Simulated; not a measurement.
# H2SrGeO3, r2SCAN: a self-consistent calculation at fixed positions

Program: an electronic-structure code (development build), plane waves with its own PAW datasets. The cell is a stack of two films. It was generated, and needn't be a real material.

## Input

Lengths are in Å, energies in eV and positions fractional. Keys for the starting density, mixing and convergence are left out.

```yaml
crystal:
  lattice:
    - [3.003976, -0.012338, 0.029579]
    - [0.526859, 2.816641, -0.001398]
    - [0.087677, -0.020866, 8.93349]
  atoms:
    - { symbol: H, position: [0.549744, 0.268879, 0.043034] }
    - { symbol: H, position: [0.889727, 0.590717, 0.137173] }
    - { symbol: Sr, position: [0.203618, 0.898271, 0.779094] }
    - { symbol: Ge, position: [0.695633, 0.393438, 0.405139] }
    - { symbol: O, position: [0.708905, 0.882168, 0.41207] }
    - { symbol: O, position: [0.705408, 0.375023, 0.778209] }
    - { symbol: O, position: [0.204096, 0.371587, 0.408261] }
kpoints:
  mp_grid: { grid: [6, 6, 2], shift: [0.0, 0.0, 0.0] }
magnetization:
  spin_polarized: false
scf:
  occupations: { method: fermi_dirac }
  lower_state_search: "off"
hamiltonian:
  pseudopotentials: { kind: paw }
  xc: r2scan
basis:
  ecutwfc: 500
```

## Result

- Free energy: -9575.8536 eV per cell, -1367.9791 eV per atom (its zero depends on the PAW datasets)
- Energy extrapolated to zero smearing: -9575.8207 eV per cell
- Valence electrons: 44
- k-points at the start of the run: 40
- Spin: not polarised

Electrons near each atom are the smooth valence density's integral over a sphere (radii in Å: H 0.66, Sr 1.40, Ge 1.40, O 0.95). The spheres may overlap, only waves up to 11 Å⁻¹ are summed, and the values aren't ionic charges.

| Atom | Electrons |
|---|---|
| H 1 | 0.48 |
| H 2 | 0.48 |
| Sr 3 | 9.27 |
| Ge 4 | 20.23 |
| O 5 | 6.74 |
| O 6 | 6.03 |
| O 7 | 6.52 |

Long-wave Fourier components of the smooth valence density, as its integral over the cell times exp(-iG·r), in electrons:

| h k l | d, Å | Re | Im |
|---|---|---|---|
| 0 0 1 | 8.932 | -16.5 | -0.07 |
| 0 0 2 | 4.466 | -2.08 | 23.3 |
| 0 0 3 | 2.977 | -1.80 | -27.5 |
| 1 0 0 | 2.955 | -3.07 | 9.41 |
| 1 0 1 | 2.822 | 7.19 | -5.34 |
| 0 1 0 | 2.819 | -7.20 | -6.68 |
| 1 0 -1 | 2.788 | -2.74 | -8.18 |
| 0 1 -1 | 2.692 | 7.84 | -0.24 |
| 0 1 1 | 2.684 | 2.60 | 8.72 |
| 1 0 2 | 2.487 | -8.55 | 0.25 |
| 1 0 -2 | 2.442 | 5.63 | 5.49 |
| 0 1 -2 | 2.389 | -7.41 | 3.82 |
| 0 1 2 | 2.379 | 2.98 | -7.10 |
| 1 1 0 | 2.252 | 5.71 | -3.81 |

This state isn't known to be the ground state.
